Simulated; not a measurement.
# Rb2Cl6Ge, PBEsol: a self-consistent calculation at fixed positions

Program: an electronic-structure code (development build), plane waves with its own PAW datasets. The cell is a known structure type with other elements put in, then strained and with its atoms displaced. It was generated, and needn't be a real material.

## Input

Lengths are in Å, energies in eV and positions fractional. Keys for the starting density, mixing and convergence are left out.

```yaml
crystal:
  lattice:
    - [6.98037, 0.012756, -0.027258]
    - [-3.479138, 5.901835, 0.074839]
    - [-0.022434, 0.058171, 5.777695]
  atoms:
    - { symbol: Rb, position: [0.363155, 0.677987, 0.635702] }
    - { symbol: Rb, position: [0.708269, 0.367482, 0.345674] }
    - { symbol: Cl, position: [0.085016, 0.863934, 0.208492] }
    - { symbol: Cl, position: [0.106487, 0.312866, 0.222511] }
    - { symbol: Cl, position: [0.703432, 0.839447, 0.226969] }
    - { symbol: Cl, position: [0.893492, 0.18705, 0.805666] }
    - { symbol: Cl, position: [0.316735, 0.161065, 0.741882] }
    - { symbol: Cl, position: [0.867203, 0.737952, 0.792203] }
    - { symbol: Ge, position: [0.071856, 0.011816, 0.956561] }
kpoints:
  mp_grid: { grid: [3, 3, 3], shift: [0.5, 0.5, 0.0] }
magnetization:
  spin_polarized: false
scf:
  occupations: { method: gaussian, width: 0.1511 }
  lower_state_search: "off"
hamiltonian:
  pseudopotentials: { kind: paw }
  xc: pbesol
basis:
  ecutwfc: 420
```

## Result

- Free energy: -17058.2932 eV per cell, -1895.3659 eV per atom (its zero depends on the PAW datasets)
- Energy extrapolated to zero smearing: -17058.2932 eV per cell
- Valence electrons: 74
- k-points at the start of the run: 14
- Spin: not polarised

Electrons near each atom are the smooth valence density's integral over a sphere (radii in Å: Rb 1.40, Cl 1.28, Ge 1.40). The spheres may overlap, only waves up to 11 Å⁻¹ are summed, and the values aren't ionic charges.

| Atom | Electrons |
|---|---|
| Rb 1 | 7.45 |
| Rb 2 | 7.45 |
| Cl 3 | 6.75 |
| Cl 4 | 6.25 |
| Cl 5 | 6.27 |
| Cl 6 | 6.27 |
| Cl 7 | 6.48 |
| Cl 8 | 6.51 |
| Ge 9 | 14.93 |

Long-wave Fourier components of the smooth valence density, as the integral over the cell of the density times exp(-iG·r), in electrons:

| h k l | d, Å | Re | Im |
|---|---|---|---|
| 1 0 0 | 6.020 | 18.9 | -2.08 |
| 1 -1 0 | 6.000 | 17.3 | -2.60 |
| 0 1 0 | 5.907 | 14.1 | -0.30 |
| 0 0 1 | 5.777 | 9.90 | 2.27 |
| 1 -1 -1 | 4.197 | 14.2 | -6.59 |
| 1 0 1 | 4.176 | 23.2 | -3.62 |
| 0 1 1 | 4.173 | 15.4 | 3.51 |
| 1 0 -1 | 4.160 | 10.1 | -2.82 |
| 1 -1 1 | 4.126 | 14.2 | -0.90 |
| 0 1 -1 | 4.088 | 15.7 | -5.44 |
| 2 -1 0 | 3.490 | 11.1 | -8.46 |
| 1 1 0 | 3.436 | 10.3 | -8.29 |
| 1 -2 0 | 3.424 | 13.5 | -8.90 |
| 2 0 0 | 3.010 | -0.74 | -4.46 |

This state isn't known to be the ground state.
